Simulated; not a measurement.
# CsZn4As3, HSE06: a self-consistent calculation at fixed positions

Program: an electronic-structure code (development build), plane waves with its own PAW datasets. The cell matches entry 4326066 of the Crystallography Open Database, at 1.001 times its volume per atom.

## Input

Lengths are in Å, energies in eV and positions fractional. Keys for the starting density, mixing and convergence are left out.

```yaml
crystal:
  lattice:
    - [4.180344, 0.0, 0.0]
    - [0.0, 4.180344, 0.0]
    - [0.0, 0.0, 10.574652]
  atoms:
    - { symbol: Cs, position: [0.0, 0.0, 0.5] }
    - { symbol: Zn, position: [0.0, 0.5, 0.15487] }
    - { symbol: Zn, position: [0.5, 0.0, 0.15487] }
    - { symbol: Zn, position: [0.0, 0.5, 0.84513] }
    - { symbol: Zn, position: [0.5, 0.0, 0.84513] }
    - { symbol: As, position: [0.5, 0.5, 0.28373] }
    - { symbol: As, position: [0.5, 0.5, 0.71627] }
    - { symbol: As, position: [0.0, 0.0, 0.0] }
kpoints:
  mp_grid: { grid: [3, 3, 1], shift: [0, 0, 0] }
magnetization:
  spin_polarized: false
scf:
  occupations: { method: methfessel_paxton, width: 0.1157 }
hamiltonian:
  pseudopotentials: { kind: paw }
  xc: hse06
basis:
  ecutwfc: 420
```

## Result

The hybrid ran on the mesh above. Its free energy and density were then corrected to a 4×4×2 mesh, by adding the change that a PBE run showed between the two meshes.

- Free energy: -33526.6323 eV per cell, -4190.8290 eV per atom (its zero depends on the PAW datasets)
- Valence electrons: 102
- k-points at the start of the run: 3
- Spin: not polarised

Electrons near each atom are the smooth valence density's integral over a sphere (radii in Å: Cs 1.40, Zn 1.40, As 1.40). The spheres may overlap, only waves up to 11 Å⁻¹ are summed, and the values aren't ionic charges.

| Atom | Electrons |
|---|---|
| Cs 1 | 6.75 |
| Zn 2 | 11.27 |
| Zn 3 | 11.27 |
| Zn 4 | 11.27 |
| Zn 5 | 11.27 |
| As 6 | 14.23 |
| As 7 | 14.23 |
| As 8 | 14.31 |

Long-wave Fourier components of the smooth valence density, as its integral over the cell times exp(-iG·r), in electrons:

| h k l | d, Å | Re | Im |
|---|---|---|---|
| 0 0 1 | 10.575 | 26.3 | 0.00 |
| 0 0 2 | 5.287 | -20.1 | 0.00 |
| 0 1 0 | 4.180 | -7.32 | 0.00 |
| 1 0 0 | 4.180 | -7.32 | 0.00 |
| 0 1 1 | 3.888 | 12.1 | 0.00 |
| 0 1 -1 | 3.888 | 12.1 | 0.00 |
| 1 0 1 | 3.888 | 12.1 | 0.00 |
| 1 0 -1 | 3.888 | 12.1 | 0.00 |
| 0 0 3 | 3.525 | -15.1 | 0.00 |
| 0 1 2 | 3.279 | 33.7 | 0.00 |
| 0 1 -2 | 3.279 | 33.7 | 0.00 |
| 1 0 2 | 3.279 | 33.7 | 0.00 |
| 1 0 -2 | 3.279 | 33.7 | 0.00 |
| 1 1 0 | 2.956 | -0.48 | 0.00 |

This state isn't known to be the ground state.
